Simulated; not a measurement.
# Y2O4Cu2, a composed functional: a self-consistent calculation at fixed positions

Program: an electronic-structure code (development build), plane waves with its own PAW datasets. The cell is strained, with displaced atoms. It was generated, and needn't be a real material.

## Input

Lengths are in Å, energies in eV and positions fractional. Keys for the starting density, mixing and convergence are left out.

```yaml
crystal:
  lattice:
    - [1.820484, 3.109717, 0.024249]
    - [-1.82144, 3.11027, 0.019172]
    - [0.016362, 0.080782, 11.810042]
  atoms:
    - { symbol: "Y", position: [0.983783, 0.96803, 0.010629] }
    - { symbol: "Y", position: [0.994564, 0.022524, 0.5021] }
    - { symbol: O, position: [0.41536, 0.299799, 0.095906] }
    - { symbol: O, position: [0.660904, 0.740581, 0.579772] }
    - { symbol: O, position: [0.316699, 0.329452, 0.397081] }
    - { symbol: O, position: [0.619841, 0.731299, 0.922235] }
    - { symbol: Cu, position: [0.390476, 0.297617, 0.239566] }
    - { symbol: Cu, position: [0.694746, 0.641925, 0.751766] }
kpoints:
  mp_grid: { grid: [4, 4, 1], shift: [0, 0, 0] }
magnetization:
  spin_polarized: false
scf:
  occupations: { method: cold, width: 0.0191 }
hamiltonian:
  pseudopotentials: { kind: paw }
  xc: { exchange: pbesol, correlation: pbesol, exx: { coeff: 0.358 } }
basis:
  ecutwfc: 420
```

## Result

The hybrid ran on the mesh above. Its free energy and density were then corrected to a 6×6×2 mesh, by adding the change that a PBEsol run showed between the two meshes.

- Free energy: -23107.4031 eV per cell, -2888.4254 eV per atom (its zero depends on the PAW datasets)
- Valence electrons: 84
- k-points at the start of the run: 10
- Spin: not polarised

Electrons near each atom are the smooth valence density's integral over a sphere (radii in Å: Y 1.40, O 0.95, Cu 1.40). The spheres may overlap, only waves up to 11 Å⁻¹ are summed, and the values aren't ionic charges.

| Atom | Electrons |
|---|---|
| Y 1 | 9.03 |
| Y 2 | 8.88 |
| O 3 | 5.86 |
| O 4 | 5.74 |
| O 5 | 5.70 |
| O 6 | 5.71 |
| Cu 7 | 19.33 |
| Cu 8 | 18.32 |

Long-wave Fourier components of the smooth valence density, as the integral over the cell of the density times exp(-iG·r), in electrons:

| h k l | d, Å | Re | Im |
|---|---|---|---|
| 0 0 1 | 11.809 | 1.59 | -1.89 |
| 0 0 2 | 5.905 | -7.91 | -3.10 |
| 0 0 3 | 3.936 | -2.93 | -0.90 |
| 0 1 0 | 3.143 | -7.45 | -1.50 |
| 1 0 0 | 3.142 | -17.6 | 5.84 |
| 1 1 0 | 3.110 | -13.2 | 3.86 |
| 1 0 1 | 3.044 | -33.8 | 7.32 |
| 0 1 1 | 3.041 | -34.7 | -2.79 |
| 0 1 -1 | 3.034 | 34.5 | 4.05 |
| 1 0 -1 | 3.030 | 26.8 | -5.94 |
| 1 1 1 | 3.018 | 35.5 | -0.43 |
| 1 1 -1 | 2.997 | -32.1 | 5.91 |
| 0 0 4 | 2.952 | 28.0 | 0.95 |
| 1 0 2 | 2.785 | 21.3 | -0.34 |

This state isn't known to be the ground state.
